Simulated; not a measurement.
# ITmO4Bi2, r2SCAN +U: a self-consistent calculation at fixed positions

Program: an electronic-structure code (development build), plane waves with its own PAW datasets. The cell is a slab in vacuum. It was generated, and needn't be a real material.

## Input

Lengths are in Å, energies in eV and positions fractional. Keys for the starting density, mixing and convergence are left out.

```yaml
crystal:
  lattice:
    - [3.895838, 0.0, 0.0]
    - [0.094528, 3.766947, 0.0]
    - [0.0, 0.0, 24.39191173]
  atoms:
    - { symbol: I, position: [0.961061, 0.984235, 0.34847617] }
    - { symbol: Tm, position: [0.0273, 0.029529, 0.54769627] }
    - { symbol: O, position: [0.544264, 0.982225, 0.49857042] }
    - { symbol: O, position: [0.027963, 0.500695, 0.4876626] }
    - { symbol: O, position: [0.538457, 0.022793, 0.60571472] }
    - { symbol: O, position: [0.999241, 0.522385, 0.60696947] }
    - { symbol: Bi, position: [0.488182, 0.481781, 0.43492719] }
    - { symbol: Bi, position: [0.570553, 0.420275, 0.65152383] }
kpoints:
  mp_grid: { grid: [5, 5, 1], shift: [0.5, 0.0, 0.0] }
magnetization:
  spin_polarized: true
scf:
  occupations: { method: fermi_dirac }
hamiltonian:
  pseudopotentials: { kind: paw }
  xc: r2scan
  hubbard:
    projectors: all-electron-ortho-atomic
    sites: [{ species: Tm, l: f, u: 4.7, j: 0.9 }]
efield:
  axis: 3
  dipole_correction: true
  amplitude: -0.114
basis:
  ecutwfc: 500
```

## Result

- Free energy: -47550.6673 eV per cell, -5943.8334 eV per atom (its zero depends on the PAW datasets)
- Energy extrapolated to zero smearing: -47550.6480 eV per cell
- Valence electrons: 94
- k-points at the start of the run: 13
- Spin: collinear
- Total spin moment of the cell: about 2.0 μB

Electrons near each atom are the smooth valence density's integral over a sphere (radii in Å: I 1.40, Tm 1.40, O 0.95, Bi 1.40). The spheres may overlap, only waves up to 11 Å⁻¹ are summed, and the values aren't ionic charges. The spin moments are the program's own, from other spheres that don't overlap.

| Atom | Electrons | Spin moment, μB |
|---|---|---|
| I 1 | 15.07 | 0.00 |
| Tm 2 | 20.75 | 1.98 |
| O 3 | 5.67 | 0.00 |
| O 4 | 5.68 | 0.00 |
| O 5 | 5.82 | 0.00 |
| O 6 | 5.73 | 0.00 |
| Bi 7 | 12.56 | 0.00 |
| Bi 8 | 13.14 | 0.00 |

Eigenvalues of the Hubbard occupation matrices (spin up; spin down):

- Tm 2 4f: 1.00 1.00 1.00 1.00 1.00 1.00 1.00; 0.01 0.03 1.00 1.00 1.00 1.00 1.00

Long-wave Fourier components of the smooth valence density, as its integral over the cell times exp(-iG·r), in electrons:

| h k l | d, Å | Re | Im |
|---|---|---|---|
| 0 0 1 | 24.392 | -75.1 | 6.04 |
| 0 0 2 | 12.196 | 32.7 | -10.6 |
| 0 0 3 | 8.131 | 3.35 | 12.6 |
| 0 0 4 | 6.098 | -13.7 | -11.3 |
| 0 0 5 | 4.878 | 2.61 | 7.10 |
| 0 0 6 | 4.065 | 10.5 | -1.96 |
| 1 0 0 | 3.895 | 10.9 | 5.20 |
| 1 0 1 | 3.846 | -10.9 | -10.1 |
| 1 0 -1 | 3.846 | -8.48 | 5.95 |
| 0 1 0 | 3.767 | 11.2 | -7.10 |
| 0 1 1 | 3.723 | -4.63 | -1.99 |
| 0 1 -1 | 3.723 | -15.0 | 12.8 |
| 1 0 2 | 3.710 | 8.12 | -1.41 |
| 1 0 -2 | 3.710 | 5.66 | -7.33 |

This state isn't known to be the ground state. An open f shell has many self-consistent states, and a run often ends in a higher one.
